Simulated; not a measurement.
# BaKS6Ta2, HSE06: a self-consistent calculation at fixed positions

Program: an electronic-structure code (development build), plane waves with its own PAW datasets. The cell is a crystal's, with a point defect. It was generated, and needn't be a real material.

## Input

Lengths are in Å, energies in eV and positions fractional. Keys for the starting density, mixing and convergence are left out.

```yaml
crystal:
  lattice:
    - [6.383773, 0.021991, 0.151545]
    - [-3.172842, 6.173472, 0.10683]
    - [0.127151, 0.17691, 5.813259]
  atoms:
    - { symbol: Ba, position: [0.370706, 0.678934, 0.768536] }
    - { symbol: K, position: [0.666753, 0.345029, 0.304887] }
    - { symbol: S, position: [0.152056, 0.335656, 0.24896] }
    - { symbol: S, position: [0.831754, 0.19831, 0.784183] }
    - { symbol: S, position: [0.618563, 0.835899, 0.246159] }
    - { symbol: S, position: [0.82092, 0.646908, 0.701188] }
    - { symbol: S, position: [0.131485, 0.82081, 0.245338] }
    - { symbol: S, position: [0.346167, 0.142083, 0.716731] }
    - { symbol: Ta, position: [0.921918, 0.971632, 0.025235] }
    - { symbol: Ta, position: [0.009245, 0.013977, 0.478186] }
kpoints:
  mp_grid: { grid: [2, 2, 2], shift: [0, 0, 0] }
magnetization:
  spin_polarized: false
scf:
  occupations: { method: methfessel_paxton, width: 0.0121 }
hamiltonian:
  pseudopotentials: { kind: paw }
  xc: hse06
basis:
  ecutwfc: 420
```

## Result

The hybrid ran on the mesh above. Its free energy and density were then corrected to a 3×3×3 mesh, by adding the change that a PBE run showed between the two meshes.

- Free energy: -32785.3458 eV per cell, -3278.5346 eV per atom (its zero depends on the PAW datasets)
- Valence electrons: 81
- k-points at the start of the run: 8
- Spin: not polarised

Electrons near each atom are the smooth valence density's integral over a sphere (radii in Å: Ba 1.40, K 1.40, S 1.32, Ta 1.40). The spheres may overlap, only waves up to 11 Å⁻¹ are summed, and the values aren't ionic charges.

| Atom | Electrons |
|---|---|
| Ba 1 | 7.33 |
| K 2 | 7.86 |
| S 3 | 5.43 |
| S 4 | 5.42 |
| S 5 | 5.72 |
| S 6 | 5.35 |
| S 7 | 5.56 |
| S 8 | 5.36 |
| Ta 9 | 11.50 |
| Ta 10 | 11.32 |

Long-wave Fourier components of the smooth valence density, as its integral over the cell times exp(-iG·r), in electrons:

| h k l | d, Å | Re | Im |
|---|---|---|---|
| 0 1 0 | 6.176 | 17.7 | 1.11 |
| 0 0 1 | 5.801 | -2.86 | -3.30 |
| 1 0 0 | 5.678 | 15.3 | 5.94 |
| 1 -1 0 | 5.657 | 16.1 | 2.56 |
| 0 1 1 | 4.360 | -1.05 | 1.87 |
| 1 0 1 | 4.203 | 2.63 | -1.39 |
| 0 1 -1 | 4.108 | 3.81 | 5.47 |
| 1 -1 1 | 4.076 | -2.97 | 4.95 |
| 1 -1 -1 | 4.024 | 0.79 | 9.75 |
| 1 0 -1 | 3.927 | -2.52 | 6.17 |
| 1 1 0 | 3.466 | 16.4 | 0.08 |
| 1 -2 0 | 3.452 | 18.0 | 0.83 |
| 2 -1 0 | 3.189 | 15.4 | 2.01 |
| 0 2 0 | 3.088 | 0.75 | 3.18 |

This state isn't known to be the ground state.
